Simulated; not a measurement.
# LuW2Ge2, PBE: a self-consistent calculation at fixed positions

Program: an electronic-structure code (development build), plane waves with its own PAW datasets. The cell is a known structure type with other elements put in, then strained and with its atoms displaced. It was generated, and needn't be a real material.

## Input

Lengths are in Å, energies in eV and positions fractional. Keys for the starting density, mixing and convergence are left out.

```yaml
crystal:
  lattice:
    - [0.00135, 4.382299, 0.031037]
    - [4.413902, 0.00135, -0.007563]
    - [2.216443, 2.155644, -5.099345]
  atoms:
    - { symbol: Lu, position: [0.005533, 0.967513, 0.010997] }
    - { symbol: W, position: [0.742398, 0.278557, 0.496401] }
    - { symbol: W, position: [0.235475, 0.785366, 0.482852] }
    - { symbol: Ge, position: [0.357368, 0.372263, 0.257251] }
    - { symbol: Ge, position: [0.62093, 0.601218, 0.766545] }
kpoints:
  mp_grid: { grid: [5, 5, 4], shift: [0.5, 0.0, 0.5] }
magnetization:
  spin_polarized: false
scf:
  occupations: { method: fermi_dirac }
  lower_state_search: "off"
hamiltonian:
  pseudopotentials: { kind: paw }
  xc: pbe
basis:
  ecutwfc: 420
```

## Result

- Free energy: -44091.0878 eV per cell, -8818.2176 eV per atom (its zero depends on the PAW datasets)
- Energy extrapolated to zero smearing: -44091.0130 eV per cell
- Valence electrons: 81
- k-points at the start of the run: 50
- Spin: not polarised

Electrons near each atom are the smooth valence density's integral over a sphere (radii in Å: Lu 1.40, W 1.40, Ge 1.40). The spheres may overlap, only waves up to 11 Å⁻¹ are summed, and the values aren't ionic charges.

| Atom | Electrons |
|---|---|
| Lu 1 | 22.74 |
| W 2 | 12.44 |
| W 3 | 12.44 |
| Ge 4 | 13.57 |
| Ge 5 | 13.34 |

Long-wave Fourier components of the smooth valence density, as its integral over the cell times exp(-iG·r), in electrons:

| h k l | d, Å | Re | Im |
|---|---|---|---|
| 0 0 1 | 5.111 | 0.02 | -3.00 |
| 0 1 1 | 4.057 | 4.81 | 2.52 |
| 1 0 0 | 4.048 | 5.11 | -1.71 |
| 0 1 0 | 4.047 | 3.02 | 2.56 |
| 1 0 1 | 4.007 | 1.50 | -2.12 |
| 1 1 1 | 3.111 | 21.9 | 4.32 |
| 1 -1 0 | 3.109 | 22.0 | -8.62 |
| 1 0 -1 | 2.708 | 29.2 | 2.43 |
| 0 1 2 | 2.702 | 28.1 | 0.26 |
| 0 1 -1 | 2.693 | 26.0 | 6.39 |
| 1 0 2 | 2.671 | 28.4 | -3.41 |
| 1 -1 -1 | 2.671 | 26.6 | -0.18 |
| 1 1 0 | 2.666 | 28.5 | 1.07 |
| 1 1 2 | 2.648 | 28.8 | 0.47 |

This state isn't known to be the ground state.
